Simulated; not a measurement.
# CaPd3, PBE: a self-consistent calculation at fixed positions

Program: an electronic-structure code (development build), plane waves with its own PAW datasets. The cell is a known structure type with other elements put in, at an estimated volume. It was generated, and needn't be a real material.

## Input

Lengths are in Å, energies in eV and positions fractional. Keys for the starting density, mixing and convergence are left out.

```yaml
crystal:
  lattice:
    - [0.0, 4.086033, 0.0]
    - [4.086033, 0.0, 0.0]
    - [2.043017, 2.043017, -4.150549]
  atoms:
    - { symbol: Ca, position: [0.0, 0.0, 0.0] }
    - { symbol: Pd, position: [0.75, 0.25, 0.5] }
    - { symbol: Pd, position: [0.25, 0.75, 0.5] }
    - { symbol: Pd, position: [0.5, 0.5, 0.0] }
kpoints:
  mp_grid: { grid: [5, 5, 4], shift: [0.5, 0.5, 0.5] }
magnetization:
  spin_polarized: false
scf:
  occupations: { method: fermi_dirac }
  lower_state_search: "off"
hamiltonian:
  pseudopotentials: { kind: paw }
  xc: pbe
basis:
  ecutwfc: 420
```

## Result

- Free energy: -22737.2550 eV per cell, -5684.3138 eV per atom (its zero depends on the PAW datasets)
- Energy extrapolated to zero smearing: -22737.2138 eV per cell
- Valence electrons: 64
- k-points at the start of the run: 30
- Spin: not polarised

Electrons near each atom are the smooth valence density's integral over a sphere (radii in Å: Ca 1.40, Pd 1.40). The spheres may overlap, only waves up to 11 Å⁻¹ are summed, and the values aren't ionic charges.

| Atom | Electrons |
|---|---|
| Ca 1 | 8.73 |
| Pd 2 | 17.26 |
| Pd 3 | 17.26 |
| Pd 4 | 17.25 |

Long-wave Fourier components of the smooth valence density, as its integral over the cell times exp(-iG·r), in electrons:

| h k l | d, Å | Re | Im |
|---|---|---|---|
| 0 0 1 | 4.151 | -7.14 | 0.00 |
| 0 1 0 | 3.666 | -6.79 | 0.00 |
| 1 0 0 | 3.666 | -6.79 | 0.00 |
| 0 1 1 | 3.666 | -6.79 | 0.00 |
| 1 0 1 | 3.666 | -6.79 | 0.00 |
| 1 -1 0 | 2.889 | -5.85 | 0.00 |
| 1 1 1 | 2.889 | -5.85 | 0.00 |
| 1 1 0 | 2.371 | 32.3 | 0.00 |
| 1 1 2 | 2.371 | 32.3 | 0.00 |
| 1 -1 1 | 2.371 | 32.3 | 0.00 |
| 1 -1 -1 | 2.371 | 32.3 | 0.00 |
| 0 1 2 | 2.291 | -4.63 | 0.00 |
| 0 1 -1 | 2.291 | -4.63 | 0.00 |
| 1 0 2 | 2.291 | -4.63 | 0.00 |

This state isn't known to be the ground state.
